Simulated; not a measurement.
# Cu2Ba2Se6Y2, PBE with spin-orbit coupling: a self-consistent calculation at fixed positions

Program: an electronic-structure code (development build), plane waves with its own PAW datasets. The cell is a known structure type with other elements put in, at an estimated volume. It was generated, and needn't be a real material.

## Input

Lengths are in Å, energies in eV and positions fractional. Keys for the starting density, mixing and convergence are left out.

```yaml
crystal:
  lattice:
    - [4.150173, 0.0, 0.0]
    - [2.075087, -6.93393, 0.0]
    - [0.0, 0.0, -10.643719]
  atoms:
    - { symbol: Cu, position: [0.4673, 0.0654, 0.75] }
    - { symbol: Cu, position: [0.5327, 0.9346, 0.25] }
    - { symbol: Ba, position: [0.74997, 0.50006, 0.75] }
    - { symbol: Ba, position: [0.25003, 0.49994, 0.25] }
    - { symbol: Se, position: [0.3622, 0.2756, 0.94085] }
    - { symbol: Se, position: [0.6378, 0.7244, 0.44085] }
    - { symbol: Se, position: [0.6378, 0.7244, 0.05915] }
    - { symbol: Se, position: [0.3622, 0.2756, 0.55915] }
    - { symbol: "Y", position: [0.0, 0.0, 0.0] }
    - { symbol: "Y", position: [0.0, 0.0, 0.5] }
    - { symbol: Se, position: [0.07094, 0.85812, 0.75] }
    - { symbol: Se, position: [0.92906, 0.14188, 0.25] }
kpoints:
  mp_grid: { grid: [5, 3, 2], shift: [0.0, 0.0, 0.5] }
magnetization:
  noncollinear: true
  spin_orbit: true
scf:
  occupations: { method: fermi_dirac }
hamiltonian:
  pseudopotentials: { kind: paw_fr }
  xc: pbe
basis:
  ecutwfc: 420
```

## Result

- Free energy: -65693.1446 eV per cell, -5474.4287 eV per atom (its zero depends on the PAW datasets)
- Energy extrapolated to zero smearing: -65693.1441 eV per cell
- Valence electrons: 176
- k-points at the start of the run: 8
- Spin: spinor wavefunctions, with every site's spin moment under 0.01 μB

Electrons near each atom are the smooth valence density's integral over a sphere (radii in Å: Cu 1.40, Ba 1.40, Se 1.40, Y 1.40). The spheres may overlap, only waves up to 11 Å⁻¹ are summed, and the values aren't ionic charges.

| Atom | Electrons |
|---|---|
| Cu 1 | 18.55 |
| Cu 2 | 18.55 |
| Ba 3 | 7.36 |
| Ba 4 | 7.36 |
| Se 5 | 15.12 |
| Se 6 | 15.12 |
| Se 7 | 15.12 |
| Se 8 | 15.12 |
| Y 9 | 8.79 |
| Y 10 | 8.79 |
| Se 11 | 15.19 |
| Se 12 | 15.19 |

Long-wave Fourier components of the smooth valence density, as its integral over the cell times exp(-iG·r), in electrons:

| h k l | d, Å | Re | Im |
|---|---|---|---|
| 0 1 0 | 6.934 | 44.7 | 0.00 |
| 0 1 1 | 5.810 | 12.3 | 0.00 |
| 0 1 -1 | 5.810 | -12.3 | 0.00 |
| 0 0 2 | 5.322 | -18.2 | 0.00 |
| 0 1 2 | 4.222 | -27.4 | 0.00 |
| 0 1 -2 | 4.222 | -27.4 | 0.00 |
| 1 0 0 | 3.976 | -28.1 | 0.00 |
| 1 1 0 | 3.976 | -28.1 | 0.00 |
| 1 0 1 | 3.725 | 21.3 | 0.00 |
| 1 0 -1 | 3.725 | -21.3 | 0.00 |
| 1 1 1 | 3.725 | -21.3 | 0.00 |
| 1 1 -1 | 3.725 | 21.3 | 0.00 |
| 0 2 0 | 3.467 | -8.56 | 0.00 |
| 0 2 1 | 3.296 | -5.82 | 0.00 |

This state isn't known to be the ground state.
